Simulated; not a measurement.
# AgNMn3, PBE: a self-consistent calculation at fixed positions

Program: an electronic-structure code (development build), plane waves with its own PAW datasets. The cell is a slab in vacuum. It was generated, and needn't be a real material.

## Input

Lengths are in Å, energies in eV and positions fractional. Keys for the starting density, mixing and convergence are left out.

```yaml
crystal:
  lattice:
    - [3.994886, 0.0, 0.0]
    - [0.169396, 4.052737, 0.0]
    - [0.0, 0.0, 13.69041]
  atoms:
    - { symbol: Ag, position: [0.017951, 0.002221, 0.072418] }
    - { symbol: "N", position: [0.522327, 0.580508, 0.217061] }
    - { symbol: Mn, position: [0.028132, 0.555531, 0.22409] }
    - { symbol: Mn, position: [0.541603, 0.061652, 0.221444] }
    - { symbol: Mn, position: [0.528509, 0.516435, 0.072795] }
kpoints:
  mp_grid: { grid: [5, 5, 1], shift: [0.0, 0.5, 0.0] }
magnetization:
  spin_polarized: false
scf:
  occupations: { method: fermi_dirac }
  lower_state_search: "off"
hamiltonian:
  pseudopotentials: { kind: paw }
  xc: pbe
basis:
  ecutwfc: 420
```

## Result

- Free energy: -19665.0710 eV per cell, -3933.0142 eV per atom (its zero depends on the PAW datasets)
- Energy extrapolated to zero smearing: -19664.8479 eV per cell
- Valence electrons: 69
- k-points at the start of the run: 13
- Spin: not polarised

Electrons near each atom are the smooth valence density's integral over a sphere (radii in Å: Ag 1.40, N 1.02, Mn 1.40). The spheres may overlap, only waves up to 11 Å⁻¹ are summed, and the values aren't ionic charges.

| Atom | Electrons |
|---|---|
| Ag 1 | 18.03 |
| N 2 | 4.90 |
| Mn 3 | 14.48 |
| Mn 4 | 14.45 |
| Mn 5 | 14.23 |

Long-wave Fourier components of the smooth valence density, as its integral over the cell times exp(-iG·r), in electrons:

| h k l | d, Å | Re | Im |
|---|---|---|---|
| 0 0 1 | 13.690 | 35.9 | -48.4 |
| 0 0 2 | 6.845 | -11.2 | -35.9 |
| 0 0 3 | 4.564 | -9.29 | -2.52 |
| 0 1 0 | 4.053 | -0.51 | 2.52 |
| 1 0 0 | 3.991 | -0.55 | 1.99 |
| 0 1 1 | 3.886 | 4.08 | 3.42 |
| 0 1 -1 | 3.886 | 0.30 | -1.12 |
| 1 0 1 | 3.832 | 3.50 | 2.95 |
| 1 0 -1 | 3.832 | 0.12 | -1.53 |
| 0 1 2 | 3.487 | 6.21 | -1.75 |
| 0 1 -2 | 3.487 | 3.77 | 0.32 |
| 1 0 2 | 3.448 | 5.74 | -1.41 |
| 1 0 -2 | 3.448 | 3.82 | -0.72 |
| 0 0 4 | 3.423 | 13.3 | -7.27 |

This state isn't known to be the ground state.
